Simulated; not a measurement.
# Tb2Cd2, PBEsol: a self-consistent calculation at fixed positions

Program: an electronic-structure code (development build), plane waves with its own PAW datasets. The cell matches entry 1524580 of the Crystallography Open Database, at 1.028 times its volume per atom.

## Input

Lengths are in Å, energies in eV and positions fractional. Keys for the starting density, mixing and convergence are left out.

```yaml
crystal:
  lattice:
    - [3.76818942, 0.0, 0.0]
    - [0.0, 7.53637884, 0.0]
    - [0.0, 0.0, 3.76818942]
  atoms:
    - { symbol: Tb, position: [0.0, 0.0, 0.0], spin: 6, spin_axis: [0.0, 0.0, 1.0] }
    - { symbol: Tb, position: [0.0, 0.5, 0.0], spin: -6, spin_axis: [0.0, 0.0, 1.0] }
    - { symbol: Cd, position: [0.5, 0.25, 0.5] }
    - { symbol: Cd, position: [0.5, 0.75, 0.5] }
kpoints:
  mp_grid: { grid: [5, 3, 5], shift: [0.5, 0.0, 0.5] }
magnetization:
  noncollinear: true
  spin_orbit: false
scf:
  occupations: { method: fermi_dirac, width: 0.0385 }
hamiltonian:
  pseudopotentials: { kind: paw }
  xc: pbesol
basis:
  ecutwfc: 420
```

## Result

- Free energy: -36043.6181 eV per cell, -9010.9045 eV per atom (its zero depends on the PAW datasets)
- Energy extrapolated to zero smearing: -36043.5685 eV per cell
- Valence electrons: 78
- k-points at the start of the run: 12
- Spin: spinor wavefunctions
- Total spin moment of the cell: about (0.0, 0.0, 0.0) μB

Electrons near each atom are the smooth valence density's integral over a sphere (radii in Å: Tb 1.40, Cd 1.40). The spheres may overlap, only waves up to 11 Å⁻¹ are summed, and the values aren't ionic charges. The spin moments are the program's own, under a smooth weight round each atom that overlaps its neighbours', so an atom can show some of a neighbour's spin and they needn't add up to the total.

| Atom | Electrons | Spin moment (x, y, z), μB |
|---|---|---|
| Tb 1 | 16.71 | 0.00, 0.00, 5.57 |
| Tb 2 | 16.71 | 0.00, 0.00, -5.57 |
| Cd 3 | 18.82 | 0.00, 0.00, 0.00 |
| Cd 4 | 18.82 | 0.00, 0.00, 0.00 |

Long-wave Fourier components of the smooth valence density, as its integral over the cell times exp(-iG·r), in electrons:

| h k l | d, Å | Re | Im |
|---|---|---|---|
| 0 0 1 | 3.768 | -3.97 | 0.00 |
| 0 2 0 | 3.768 | -3.98 | 0.00 |
| 1 0 0 | 3.768 | -3.97 | 0.00 |
| 0 2 1 | 2.664 | 45.5 | 0.00 |
| 0 2 -1 | 2.664 | 45.5 | 0.00 |
| 1 0 1 | 2.664 | 45.4 | 0.00 |
| 1 0 -1 | 2.664 | 45.4 | 0.00 |
| 1 2 0 | 2.664 | 45.5 | 0.00 |
| 1 -2 0 | 2.664 | 45.5 | 0.00 |
| 1 2 1 | 2.176 | -2.96 | 0.00 |
| 1 2 -1 | 2.176 | -2.96 | 0.00 |
| 1 -2 1 | 2.176 | -2.96 | 0.00 |
| 1 -2 -1 | 2.176 | -2.96 | 0.00 |
| 0 0 2 | 1.884 | 31.1 | 0.00 |

This state isn't known to be the ground state. An open f shell has many self-consistent states, and a run often ends in a higher one.
